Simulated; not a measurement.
# S4Cl4Nb2, PBE: a self-consistent calculation at fixed positions

Program: an electronic-structure code (development build), plane waves with its own PAW datasets. The cell is strained, with displaced atoms. It was generated, and needn't be a real material.

## Input

Lengths are in Å, energies in eV and positions fractional. Keys for the starting density, mixing and convergence are left out.

```yaml
crystal:
  lattice:
    - [-0.756457, 0.021306, 6.455695]
    - [-0.365265, -5.702841, 3.21049]
    - [6.137885, -0.004048, 3.254345]
  atoms:
    - { symbol: S, position: [0.869928, 0.008903, 0.329572] }
    - { symbol: S, position: [0.149211, 0.000796, 0.66469] }
    - { symbol: Cl, position: [0.439493, 0.572966, 0.239532] }
    - { symbol: Cl, position: [0.966823, 0.589207, 0.773608] }
    - { symbol: Cl, position: [0.584288, 0.403517, 0.765632] }
    - { symbol: Cl, position: [0.988104, 0.423469, 0.249046] }
    - { symbol: Nb, position: [0.146255, 0.726618, 0.004064] }
    - { symbol: Nb, position: [0.879093, 0.240641, 0.012894] }
    - { symbol: S, position: [0.641087, 0.997423, 0.151347] }
    - { symbol: S, position: [0.363854, 0.999015, 0.85236] }
kpoints:
  mp_grid: { grid: [4, 3, 3], shift: [0.5, 0.5, 0.5] }
magnetization:
  spin_polarized: false
scf:
  occupations: { method: fermi_dirac }
  lower_state_search: "off"
hamiltonian:
  pseudopotentials: { kind: paw }
  xc: pbe
basis:
  ecutwfc: 420
```

## Result

- Free energy: -17039.4980 eV per cell, -1703.9498 eV per atom (its zero depends on the PAW datasets)
- Energy extrapolated to zero smearing: -17039.4866 eV per cell
- Valence electrons: 78
- k-points at the start of the run: 18
- Spin: not polarised

Electrons near each atom are the smooth valence density's integral over a sphere (radii in Å: S 1.32, Cl 1.28, Nb 1.40). The spheres may overlap, only waves up to 11 Å⁻¹ are summed, and the values aren't ionic charges.

| Atom | Electrons |
|---|---|
| S 1 | 5.24 |
| S 2 | 5.19 |
| Cl 3 | 6.18 |
| Cl 4 | 6.16 |
| Cl 5 | 6.17 |
| Cl 6 | 6.18 |
| Nb 7 | 11.00 |
| Nb 8 | 11.16 |
| S 9 | 5.16 |
| S 10 | 5.21 |

Long-wave Fourier components of the smooth valence density, as the integral over the cell of the density times exp(-iG·r), in electrons:

| h k l | d, Å | Re | Im |
|---|---|---|---|
| 0 0 1 | 6.475 | 24.7 | -1.37 |
| 0 1 0 | 5.713 | -2.12 | -0.60 |
| 1 0 0 | 5.369 | 14.5 | 1.01 |
| 1 1 0 | 5.336 | 15.7 | -1.22 |
| 1 0 1 | 4.990 | 13.3 | -1.43 |
| 1 1 1 | 4.976 | 13.2 | -0.85 |
| 0 1 1 | 4.292 | -1.68 | 0.84 |
| 0 1 -1 | 4.276 | -0.57 | -0.13 |
| 1 0 -1 | 3.606 | 1.76 | 0.39 |
| 1 1 -1 | 3.591 | 3.32 | 2.07 |
| 1 0 2 | 3.273 | 8.50 | -2.71 |
| 1 1 2 | 3.273 | 8.24 | -0.72 |
| 0 0 2 | 3.237 | -5.53 | -0.31 |
| 1 -1 0 | 3.235 | -12.8 | 0.24 |

This state isn't known to be the ground state.
